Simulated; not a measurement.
# BaAlGeH, BLYP: a self-consistent calculation at fixed positions

Program: an electronic-structure code (development build), plane waves with its own PAW datasets. The cell is strained, with displaced atoms. It was generated, and needn't be a real material.

## Input

Lengths are in Å, energies in eV and positions fractional. Keys for the starting density, mixing and convergence are left out.

```yaml
crystal:
  lattice:
    - [2.105373, 3.878944, -0.031742]
    - [-2.181662, 3.92299, 0.121748]
    - [-0.184268, 0.062385, 5.383929]
  atoms:
    - { symbol: Ba, position: [0.999223, 0.053896, 0.998943] }
    - { symbol: Al, position: [0.65277, 0.690396, 0.526126] }
    - { symbol: Ge, position: [0.345661, 0.325954, 0.449294] }
    - { symbol: H, position: [0.703188, 0.653922, 0.87591] }
kpoints:
  mp_grid: { grid: [5, 5, 4], shift: [0.0, 0.0, 0.5] }
magnetization:
  spin_polarized: false
scf:
  occupations: { method: fermi_dirac, width: 0.0233 }
  lower_state_search: "off"
hamiltonian:
  pseudopotentials: { kind: paw }
  xc: blyp
basis:
  ecutwfc: 420
```

## Result

- Free energy: -10831.9653 eV per cell, -2707.9913 eV per atom (its zero depends on the PAW datasets)
- Energy extrapolated to zero smearing: -10831.9653 eV per cell
- Valence electrons: 28
- k-points at the start of the run: 50
- Spin: not polarised

Electrons near each atom are the smooth valence density's integral over a sphere (radii in Å: Ba 1.40, Al 1.40, Ge 1.40, H 0.66). The spheres may overlap, only waves up to 11 Å⁻¹ are summed, and the values aren't ionic charges.

| Atom | Electrons |
|---|---|
| Ba 1 | 7.40 |
| Al 2 | 2.10 |
| Ge 3 | 13.06 |
| H 4 | 0.69 |

Long-wave Fourier components of the smooth valence density, as its integral over the cell times exp(-iG·r), in electrons:

| h k l | d, Å | Re | Im |
|---|---|---|---|
| 0 0 1 | 5.373 | -6.03 | -2.87 |
| 1 1 0 | 3.900 | -1.71 | 6.59 |
| 0 1 0 | 3.781 | -1.39 | -9.74 |
| 1 0 0 | 3.722 | -2.25 | -7.35 |
| 0 1 1 | 3.203 | 4.57 | 8.30 |
| 1 1 1 | 3.190 | 11.5 | -8.52 |
| 1 0 -1 | 3.134 | 12.5 | 6.33 |
| 1 1 -1 | 3.123 | 4.63 | -10.6 |
| 0 1 -1 | 2.992 | 10.5 | 6.00 |
| 1 0 1 | 2.990 | 5.62 | 9.27 |
| 0 0 2 | 2.686 | 10.2 | 6.05 |
| 0 1 2 | 2.269 | 2.39 | -8.72 |
| 1 2 0 | 2.241 | 9.71 | -0.90 |
| 1 1 2 | 2.236 | -5.13 | 2.44 |

This state isn't known to be the ground state.
